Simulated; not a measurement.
# SnSe3Cu2Hg, a composed functional: a self-consistent calculation at fixed positions

Program: an electronic-structure code (development build), plane waves with its own PAW datasets. The cell is a crystal's, with a point defect. It was generated, and needn't be a real material.

## Input

Lengths are in Å, energies in eV and positions fractional. Keys for the starting density, mixing and convergence are left out.

```yaml
crystal:
  lattice:
    - [0.008522, 5.875724, 0.003418]
    - [5.863503, 0.008522, 0.005048]
    - [2.931068, 2.938776, -5.79405]
  atoms:
    - { symbol: Sn, position: [0.496863, 0.497355, 0.014734] }
    - { symbol: Se, position: [0.391945, 0.4028, 0.73224] }
    - { symbol: Se, position: [0.600618, 0.134617, 0.279852] }
    - { symbol: Se, position: [0.879137, 0.881331, 0.727958] }
    - { symbol: Cu, position: [0.741796, 0.238656, 0.520702] }
    - { symbol: Cu, position: [0.265806, 0.729346, 0.491186] }
    - { symbol: Hg, position: [0.009936, 0.991538, 0.977894] }
kpoints:
  mp_grid: { grid: [4, 4, 3], shift: [0.0, 0.0, 0.0] }
magnetization:
  spin_polarized: false
scf:
  occupations: { method: fermi_dirac }
  lower_state_search: "off"
hamiltonian:
  pseudopotentials: { kind: paw }
  xc: { exchange: slater, correlation: pbe }
basis:
  ecutwfc: 420
```

## Result

- Free energy: -48330.8343 eV per cell, -6904.4049 eV per atom (its zero depends on the PAW datasets)
- Energy extrapolated to zero smearing: -48330.8096 eV per cell
- Valence electrons: 120
- k-points at the start of the run: 26
- Spin: not polarised

Electrons near each atom are the smooth valence density's integral over a sphere (radii in Å: Sn 1.40, Se 1.40, Cu 1.40, Hg 1.40). The spheres may overlap, only waves up to 11 Å⁻¹ are summed, and the values aren't ionic charges.

| Atom | Electrons |
|---|---|
| Sn 1 | 12.27 |
| Se 2 | 15.04 |
| Se 3 | 15.01 |
| Se 4 | 15.07 |
| Cu 5 | 18.39 |
| Cu 6 | 18.30 |
| Hg 7 | 18.52 |

Long-wave Fourier components of the smooth valence density, as its integral over the cell times exp(-iG·r), in electrons:

| h k l | d, Å | Re | Im |
|---|---|---|---|
| 0 0 1 | 5.798 | -12.2 | 16.8 |
| 1 0 0 | 5.244 | -9.01 | 7.77 |
| 1 0 1 | 5.239 | 14.1 | 10.4 |
| 0 1 0 | 5.236 | 12.6 | -8.29 |
| 0 1 1 | 5.229 | -4.01 | -4.33 |
| 1 1 1 | 4.157 | -19.9 | 0.15 |
| 1 -1 0 | 4.144 | 6.19 | 0.68 |
| 1 1 0 | 3.381 | 55.8 | 37.0 |
| 1 1 2 | 3.375 | 50.6 | -31.9 |
| 1 -1 1 | 3.372 | 48.3 | 29.1 |
| 1 -1 -1 | 3.371 | 54.2 | -38.8 |
| 1 0 -1 | 3.231 | 5.08 | -13.5 |
| 0 1 -1 | 3.230 | 10.7 | 7.26 |
| 1 0 2 | 3.228 | 15.0 | -6.53 |

This state isn't known to be the ground state.
